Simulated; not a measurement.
# NdCr5, PBE: a self-consistent calculation at fixed positions

Program: an electronic-structure code (development build), plane waves with its own PAW datasets. The cell is a known structure type with other elements put in, at an estimated volume. It was generated, and needn't be a real material.

## Input

Lengths are in Å, energies in eV and positions fractional. Keys for the starting density, mixing and convergence are left out.

```yaml
crystal:
  lattice:
    - [5.18283716, 0.0, 0.0]
    - [-2.59141858, 4.48847034, 0.0]
    - [0.0, 0.0, 4.08518233]
  atoms:
    - { symbol: Nd, position: [0.0, 0.0, 0.0] }
    - { symbol: Cr, position: [0.3333, 0.6667, 0.0] }
    - { symbol: Cr, position: [0.6666, 0.3333, 0.0] }
    - { symbol: Cr, position: [0.5, 0.0, 0.5] }
    - { symbol: Cr, position: [0.5, 0.5, 0.5] }
    - { symbol: Cr, position: [0.0, 0.5, 0.5] }
kpoints:
  mp_grid: { grid: [4, 4, 5], shift: [0.0, 0.0, 0.5] }
magnetization:
  spin_polarized: true
scf:
  occupations: { method: gaussian, width: 0.1184 }
hamiltonian:
  pseudopotentials: { kind: paw }
  xc: pbe
basis:
  ecutwfc: 420
```

## Result

- Free energy: -24217.0956 eV per cell, -4036.1826 eV per atom (its zero depends on the PAW datasets)
- Energy extrapolated to zero smearing: -24217.0682 eV per cell
- Valence electrons: 84
- k-points at the start of the run: 42 (the crystal's symmetry wasn't imposed)
- Spin: collinear
- Total spin moment of the cell: about 3.3 μB

Electrons near each atom are the smooth valence density's integral over a sphere (radii in Å: Nd 1.40, Cr 1.40). The spheres may overlap, only waves up to 11 Å⁻¹ are summed, and the values aren't ionic charges. The spin moments are the program's own, from other spheres that don't overlap.

| Atom | Electrons | Spin moment, μB |
|---|---|---|
| Nd 1 | 11.64 | 3.03 |
| Cr 2 | 13.62 | -0.14 |
| Cr 3 | 13.62 | -0.14 |
| Cr 4 | 13.62 | 0.09 |
| Cr 5 | 13.62 | 0.10 |
| Cr 6 | 13.62 | 0.10 |

Long-wave Fourier components of the smooth valence density, as its integral over the cell times exp(-iG·r), in electrons:

| h k l | d, Å | Re | Im |
|---|---|---|---|
| 0 1 0 | 4.489 | -13.4 | 0.00 |
| 1 0 0 | 4.489 | -13.4 | 0.00 |
| 1 -1 0 | 4.489 | -13.4 | 0.00 |
| 0 0 1 | 4.085 | -2.09 | 0.00 |
| 0 1 1 | 3.021 | 6.61 | 0.00 |
| 0 1 -1 | 3.021 | 6.61 | 0.00 |
| 1 0 1 | 3.021 | 6.60 | 0.00 |
| 1 0 -1 | 3.021 | 6.60 | 0.00 |
| 1 -1 1 | 3.021 | 6.60 | 0.00 |
| 1 -1 -1 | 3.021 | 6.60 | 0.00 |
| 1 1 0 | 2.591 | 13.7 | 0.01 |
| 1 -2 0 | 2.591 | 13.7 | 0.01 |
| 2 -1 0 | 2.591 | 13.7 | 0.01 |
| 0 2 0 | 2.244 | 18.8 | 0.00 |

This state isn't known to be the ground state. An open f shell has many self-consistent states, and a run often ends in a higher one.
